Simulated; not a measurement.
# SBi, PBE: a self-consistent calculation at fixed positions

Program: an electronic-structure code (development build), plane waves with its own PAW datasets. The cell is a known structure type with other elements put in, at an estimated volume. It was generated, and needn't be a real material.

## Input

Lengths are in Å, energies in eV and positions fractional. Keys for the starting density, mixing and convergence are left out.

```yaml
crystal:
  lattice:
    - [0.0, 3.084812, 3.084812]
    - [3.084812, 0.0, 3.084812]
    - [3.084812, 3.084812, 0.0]
  atoms:
    - { symbol: S, position: [0.0, 0.0, 0.0] }
    - { symbol: Bi, position: [0.5, 0.5, 0.5] }
kpoints:
  mp_grid: { grid: [5, 5, 5], shift: [0.0, 0.0, 0.0] }
magnetization:
  spin_polarized: false
scf:
  occupations: { method: fermi_dirac }
  lower_state_search: "off"
hamiltonian:
  pseudopotentials: { kind: paw }
  xc: pbe
basis:
  ecutwfc: 420
```

## Result

- Free energy: -13298.6189 eV per cell, -6649.3095 eV per atom (its zero depends on the PAW datasets)
- Energy extrapolated to zero smearing: -13298.5778 eV per cell
- Valence electrons: 21
- k-points at the start of the run: 10
- Spin: not polarised

Electrons near each atom are the smooth valence density's integral over a sphere (radii in Å: S 1.32, Bi 1.40). The spheres may overlap, only waves up to 11 Å⁻¹ are summed, and the values aren't ionic charges.

| Atom | Electrons |
|---|---|
| S 1 | 5.10 |
| Bi 2 | 12.56 |

Long-wave Fourier components of the smooth valence density, as its integral over the cell times exp(-iG·r), in electrons:

| h k l | d, Å | Re | Im |
|---|---|---|---|
| 0 0 1 | 3.562 | -5.83 | 0.00 |
| 0 1 0 | 3.562 | -5.83 | 0.00 |
| 1 0 0 | 3.562 | -5.83 | 0.00 |
| 1 1 1 | 3.562 | -5.83 | 0.00 |
| 0 1 1 | 3.085 | 10.8 | 0.00 |
| 1 0 1 | 3.085 | 10.8 | 0.00 |
| 1 1 0 | 3.085 | 10.8 | 0.00 |
| 0 1 -1 | 2.181 | 6.26 | 0.00 |
| 1 0 -1 | 2.181 | 6.26 | 0.00 |
| 1 1 2 | 2.181 | 6.26 | 0.00 |
| 1 -1 0 | 2.181 | 6.26 | 0.00 |
| 1 2 1 | 2.181 | 6.26 | 0.00 |
| 2 1 1 | 2.181 | 6.26 | 0.00 |
| 0 1 2 | 1.860 | -3.35 | 0.00 |

This state isn't known to be the ground state.
